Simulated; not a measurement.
# Pt3, PBE: a self-consistent calculation at fixed positions

Program: an electronic-structure code (development build), plane waves with its own PAW datasets. The cell is a crystal's, with a point defect. It was generated, and needn't be a real material.

## Input

Lengths are in Å, energies in eV and positions fractional. Keys for the starting density, mixing and convergence are left out.

```yaml
crystal:
  lattice:
    - [3.880609, -0.011964, -0.003434]
    - [-0.011964, 3.809323, 0.023761]
    - [-0.003434, 0.023761, 3.861254]
  atoms:
    - { symbol: Pt, position: [0.00902, 0.512328, 0.495705] }
    - { symbol: Pt, position: [0.52912, 0.034322, 0.486611] }
    - { symbol: Pt, position: [0.444513, 0.510154, 0.941126] }
kpoints:
  mp_grid: { grid: [5, 5, 5], shift: [0.5, 0.0, 0.5] }
magnetization:
  spin_polarized: false
scf:
  occupations: { method: fermi_dirac, width: 0.0212 }
  lower_state_search: "off"
hamiltonian:
  pseudopotentials: { kind: paw }
  xc: pbe
basis:
  ecutwfc: 420
```

## Result

- Free energy: -37567.8348 eV per cell, -12522.6116 eV per atom (its zero depends on the PAW datasets)
- Energy extrapolated to zero smearing: -37567.8329 eV per cell
- Valence electrons: 54
- k-points at the start of the run: 63
- Spin: not polarised

Electrons near each atom are the smooth valence density's integral over a sphere (radii in Å: Pt 1.40). The spheres may overlap, only waves up to 11 Å⁻¹ are summed, and the values aren't ionic charges.

| Atom | Electrons |
|---|---|
| Pt 1 | 17.04 |
| Pt 2 | 16.99 |
| Pt 3 | 17.04 |

Long-wave Fourier components of the smooth valence density, as its integral over the cell times exp(-iG·r), in electrons:

| h k l | d, Å | Re | Im |
|---|---|---|---|
| 1 0 0 | 3.881 | -12.0 | -2.84 |
| 0 0 1 | 3.861 | -13.8 | 3.30 |
| 0 1 0 | 3.809 | -13.1 | -0.96 |
| 1 0 -1 | 2.739 | -10.1 | -1.52 |
| 1 0 1 | 2.735 | -7.43 | -7.17 |
| 0 1 1 | 2.728 | -9.25 | -2.18 |
| 1 -1 0 | 2.727 | -10.6 | 3.41 |
| 1 1 0 | 2.710 | -9.25 | 7.85 |
| 0 1 -1 | 2.695 | -8.36 | 5.96 |
| 1 -1 -1 | 2.238 | 22.8 | -0.11 |
| 1 1 1 | 2.226 | 20.7 | 1.46 |
| 1 -1 1 | 2.217 | 20.3 | 6.53 |
| 1 1 -1 | 2.210 | 21.5 | -5.30 |
| 2 0 0 | 1.940 | 16.3 | 1.02 |

This state isn't known to be the ground state.
